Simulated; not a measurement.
# Si2Nd, PBE with spin-orbit coupling: a self-consistent calculation at fixed positions

Program: an electronic-structure code (development build), plane waves with its own PAW datasets. The cell is a known structure type with other elements put in, then strained and with its atoms displaced. It was generated, and needn't be a real material.

## Input

Lengths are in Å, energies in eV and positions fractional. Keys for the starting density, mixing and convergence are left out.

```yaml
crystal:
  lattice:
    - [4.248246, 0.0031, 0.022023]
    - [-2.121438, 3.679769, -0.015063]
    - [0.022512, -0.004783, 4.294563]
  atoms:
    - { symbol: Si, position: [0.321012, 0.625725, 0.451735] }
    - { symbol: Si, position: [0.686418, 0.383101, 0.499158] }
    - { symbol: Nd, position: [0.090896, 0.050111, 0.034718], spin: 3, spin_axis: [-0.23251, -0.10491, -0.96692] }
kpoints:
  mp_grid: { grid: [5, 5, 4], shift: [0.5, 0.5, 0.5] }
magnetization:
  noncollinear: true
  spin_orbit: true
scf:
  occupations: { method: fermi_dirac }
hamiltonian:
  pseudopotentials: { kind: paw_fr }
  xc: pbe
basis:
  ecutwfc: 420
```

## Result

- Free energy: -8610.9386 eV per cell, -2870.3129 eV per atom (its zero depends on the PAW datasets)
- Energy extrapolated to zero smearing: -8610.8690 eV per cell
- Valence electrons: 22
- k-points at the start of the run: 100
- Spin: spinor wavefunctions
- Total spin moment of the cell: about (-3.2, 0.1, -0.9) μB

Electrons near each atom are the smooth valence density's integral over a sphere (radii in Å: Si 1.40, Nd 1.40). The spheres may overlap, only waves up to 11 Å⁻¹ are summed, and the values aren't ionic charges. The spin moments are the program's own, under a smooth weight round each atom that overlaps its neighbours', so an atom can show some of a neighbour's spin and they needn't add up to the total.

| Atom | Electrons | Spin moment (x, y, z), μB |
|---|---|---|
| Si 1 | 3.48 | -0.01, 0.00, 0.00 |
| Si 2 | 3.44 | -0.01, 0.00, 0.00 |
| Nd 3 | 11.57 | -2.84, 0.10, -0.77 |

Long-wave Fourier components of the smooth valence density, as its integral over the cell times exp(-iG·r), in electrons:

| h k l | d, Å | Re | Im |
|---|---|---|---|
| 0 0 1 | 4.294 | 4.87 | -2.72 |
| 1 0 0 | 3.682 | 5.46 | -4.44 |
| 0 1 0 | 3.681 | 5.22 | -2.50 |
| 1 -1 0 | 3.677 | 6.79 | -2.10 |
| 1 -1 1 | 2.807 | 6.10 | -2.62 |
| 1 0 1 | 2.806 | 4.60 | -4.19 |
| 0 1 -1 | 2.798 | 6.99 | -0.77 |
| 0 1 1 | 2.792 | 6.50 | -2.81 |
| 1 0 -1 | 2.784 | 6.48 | -2.21 |
| 1 -1 -1 | 2.779 | 6.15 | -0.26 |
| 0 0 2 | 2.147 | 3.60 | -1.49 |
| 1 1 0 | 2.126 | 2.56 | -2.87 |
| 2 -1 0 | 2.124 | 2.75 | -2.74 |
| 1 -2 0 | 2.124 | 3.89 | 0.22 |

This state isn't known to be the ground state. An open f shell has many self-consistent states, and a run often ends in a higher one.
